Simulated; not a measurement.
# GdBO4Si, r2SCAN: a self-consistent calculation at fixed positions

Program: an electronic-structure code (development build), plane waves with its own PAW datasets. The cell is a known structure type with other elements put in, at an estimated volume. It was generated, and needn't be a real material.

## Input

Lengths are in Å, energies in eV and positions fractional. Keys for the starting density, mixing and convergence are left out.

```yaml
crystal:
  lattice:
    - [0.0, 4.783458, 0.0]
    - [4.783458, 0.0, 0.0]
    - [2.391729, 2.391729, -3.702068]
  atoms:
    - { symbol: Gd, position: [0.5, 0.5, 0.0] }
    - { symbol: B, position: [0.75, 0.25, 0.5] }
    - { symbol: O, position: [0.283, 0.3984, 0.743] }
    - { symbol: O, position: [0.6016, 0.026, 0.257] }
    - { symbol: O, position: [0.974, 0.8586, 0.743] }
    - { symbol: O, position: [0.1414, 0.717, 0.257] }
    - { symbol: Si, position: [0.0, 0.0, 0.0] }
kpoints:
  mp_grid: { grid: [5, 5, 5], shift: [0.0, 0.0, 0.0] }
magnetization:
  spin_polarized: false
scf:
  occupations: { method: cold, width: 0.0275 }
hamiltonian:
  pseudopotentials: { kind: paw }
  xc: r2scan
basis:
  ecutwfc: 500
```

## Result

- Free energy: -12408.4466 eV per cell, -1772.6352 eV per atom (its zero depends on the PAW datasets)
- Energy extrapolated to zero smearing: -12408.4465 eV per cell
- Valence electrons: 49
- k-points at the start of the run: 63 (the crystal's symmetry wasn't imposed)
- Spin: not polarised

Electrons near each atom are the smooth valence density's integral over a sphere (radii in Å: Gd 1.40, B 1.15, O 0.95, Si 1.40). The spheres may overlap, only waves up to 11 Å⁻¹ are summed, and the values aren't ionic charges.

| Atom | Electrons |
|---|---|
| Gd 1 | 15.96 |
| B 2 | 2.02 |
| O 3 | 5.70 |
| O 4 | 5.71 |
| O 5 | 5.70 |
| O 6 | 5.71 |
| Si 7 | 5.27 |

Long-wave Fourier components of the smooth valence density, as its integral over the cell times exp(-iG·r), in electrons:

| h k l | d, Å | Re | Im |
|---|---|---|---|
| 0 1 0 | 4.018 | -7.97 | 3.48 |
| 0 1 1 | 4.018 | -7.97 | -3.48 |
| 1 0 0 | 4.018 | -7.97 | -3.48 |
| 1 0 1 | 4.018 | -7.97 | 3.48 |
| 0 0 1 | 3.702 | 11.3 | 0.00 |
| 1 1 1 | 3.382 | 9.87 | 0.00 |
| 1 -1 0 | 3.382 | 9.87 | 0.00 |
| 1 1 0 | 2.497 | 10.1 | 12.9 |
| 1 1 2 | 2.497 | 10.1 | -12.9 |
| 1 -1 1 | 2.497 | 10.1 | 12.9 |
| 1 -1 -1 | 2.497 | 10.1 | -12.9 |
| 0 2 1 | 2.392 | -0.59 | 0.00 |
| 2 0 1 | 2.392 | -0.58 | 0.00 |
| 0 1 2 | 2.193 | -9.63 | -3.61 |

This state isn't known to be the ground state.
